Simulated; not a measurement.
# Ta2O5, a composed functional: a self-consistent calculation at fixed positions

Program: an electronic-structure code (development build), plane waves with its own PAW datasets. The cell is strained, with displaced atoms. It was generated, and needn't be a real material.

## Input

Lengths are in Å, energies in eV and positions fractional. Keys for the starting density, mixing and convergence are left out.

```yaml
crystal:
  lattice:
    - [2.5547009, 2.31486923, -0.01953643]
    - [2.60113685, -2.36650403, 0.01242984]
    - [1.81151389, 0.01976028, -5.54376232]
  atoms:
    - { symbol: Ta, position: [0.18932182, 0.2355167, 0.73876633] }
    - { symbol: Ta, position: [0.78057173, 0.76419615, 0.26938159] }
    - { symbol: O, position: [0.35936077, 0.99476226, 0.06766159] }
    - { symbol: O, position: [0.96807102, 0.65490352, 0.91694789] }
    - { symbol: O, position: [0.74124445, 0.41148059, 0.67408943] }
    - { symbol: O, position: [0.60890966, 0.2238646, 0.32681865] }
    - { symbol: O, position: [0.17379013, 0.78465443, 0.48888916] }
kpoints:
  mp_grid: { grid: [4, 4, 2], shift: [0, 0, 0] }
magnetization:
  spin_polarized: false
scf:
  occupations: { method: cold, width: 0.0369 }
hamiltonian:
  pseudopotentials: { kind: paw }
  xc: { preset: r2scan0, exx: 0.304 }
basis:
  ecutwfc: 500
```

## Result

The hybrid ran on the mesh above. Its free energy and density were then corrected to a 5×5×3 mesh, by adding the change that an r2SCAN run showed between the two meshes.

- Free energy: -22720.8040 eV per cell, -3245.8291 eV per atom (its zero depends on the PAW datasets)
- Valence electrons: 56
- k-points at the start of the run: 20
- Spin: not polarised

Electrons near each atom are the smooth valence density's integral over a sphere (radii in Å: Ta 1.40, O 0.95). The spheres may overlap, only waves up to 11 Å⁻¹ are summed, and the values aren't ionic charges.

| Atom | Electrons |
|---|---|
| Ta 1 | 12.05 |
| Ta 2 | 11.95 |
| O 3 | 5.85 |
| O 4 | 5.88 |
| O 5 | 6.13 |
| O 6 | 6.07 |
| O 7 | 5.91 |

Long-wave Fourier components of the smooth valence density, as its integral over the cell times exp(-iG·r), in electrons:

| h k l | d, Å | Re | Im |
|---|---|---|---|
| 0 0 1 | 5.541 | -2.63 | 0.13 |
| 0 1 0 | 3.424 | 1.13 | 1.59 |
| 1 0 0 | 3.345 | 3.84 | 1.16 |
| 0 1 1 | 3.228 | 12.4 | -5.75 |
| 1 0 1 | 3.196 | 9.58 | 5.35 |
| 0 0 2 | 2.770 | -6.99 | 1.74 |
| 0 1 -1 | 2.674 | -5.85 | 8.58 |
| 1 0 -1 | 2.617 | -6.43 | -8.66 |
| 1 1 1 | 2.554 | -2.68 | -1.76 |
| 1 1 0 | 2.449 | -6.16 | -0.02 |
| 1 0 2 | 2.414 | -1.92 | -5.93 |
| 0 1 2 | 2.413 | -0.74 | 7.64 |
| 1 -1 0 | 2.340 | -2.47 | -13.6 |
| 1 1 2 | 2.208 | -3.67 | 0.22 |

This state isn't known to be the ground state.
